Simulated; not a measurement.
# I8, a composed functional: a self-consistent calculation at fixed positions

Program: an electronic-structure code (development build), plane waves with its own PAW datasets. The cell is strained, with displaced atoms. It was generated, and needn't be a real material.

## Input

Lengths are in Å, energies in eV and positions fractional. Keys for the starting density, mixing and convergence are left out.

```yaml
crystal:
  lattice:
    - [-3.507357, -0.043464, 7.239011]
    - [-0.050478, -9.909764, 0.033705]
    - [3.613587, 0.010493, 2.466748]
  atoms:
    - { symbol: I, position: [0.066197, 0.887741, 0.046063] }
    - { symbol: I, position: [0.559018, 0.879677, 0.589235] }
    - { symbol: I, position: [0.325306, 0.613181, 0.321579] }
    - { symbol: I, position: [0.815931, 0.600702, 0.831166] }
    - { symbol: I, position: [0.444178, 0.130231, 0.443562] }
    - { symbol: I, position: [0.925876, 0.143302, 0.949772] }
    - { symbol: I, position: [0.186713, 0.401379, 0.165927] }
    - { symbol: I, position: [0.681866, 0.395959, 0.653202] }
kpoints:
  mp_grid: { grid: [3, 2, 4], shift: [0.0, 0.5, 0.0] }
magnetization:
  spin_polarized: false
scf:
  occupations: { method: fermi_dirac, width: 0.0346 }
  lower_state_search: "off"
hamiltonian:
  pseudopotentials: { kind: paw }
  xc: { exchange: r2scan, correlation: pbe }
basis:
  ecutwfc: 500
```

## Result

- Free energy: -60219.7132 eV per cell, -7527.4641 eV per atom (its zero depends on the PAW datasets)
- Energy extrapolated to zero smearing: -60219.7132 eV per cell
- Valence electrons: 136
- k-points at the start of the run: 12
- Spin: not polarised

Electrons near each atom are the smooth valence density's integral over a sphere (radii in Å: I 1.40). The spheres may overlap, only waves up to 11 Å⁻¹ are summed, and the values aren't ionic charges.

| Atom | Electrons |
|---|---|
| I 1 | 14.97 |
| I 2 | 14.99 |
| I 3 | 15.10 |
| I 4 | 15.13 |
| I 5 | 14.99 |
| I 6 | 14.97 |
| I 7 | 15.10 |
| I 8 | 15.12 |

Long-wave Fourier components of the smooth valence density, as its integral over the cell times exp(-iG·r), in electrons:

| h k l | d, Å | Re | Im |
|---|---|---|---|
| 0 1 0 | 9.909 | -5.97 | -1.98 |
| 1 0 0 | 7.956 | -2.20 | 1.17 |
| 1 1 0 | 6.239 | 2.05 | -1.87 |
| 1 -1 0 | 6.169 | -3.00 | 0.86 |
| 0 2 0 | 4.955 | 13.2 | -0.24 |
| 0 0 1 | 4.327 | 1.40 | 1.78 |
| 1 2 0 | 4.228 | 1.78 | 0.40 |
| 1 -2 0 | 4.184 | -1.27 | -1.50 |
| 1 0 1 | 4.061 | 6.25 | -2.01 |
| 2 0 0 | 3.978 | 1.85 | 1.38 |
| 0 1 -1 | 3.975 | 1.97 | -1.43 |
| 0 1 1 | 3.957 | -0.93 | 2.37 |
| 1 -1 1 | 3.758 | 45.0 | 2.24 |
| 1 1 1 | 3.757 | 45.2 | -4.86 |

This state isn't known to be the ground state.
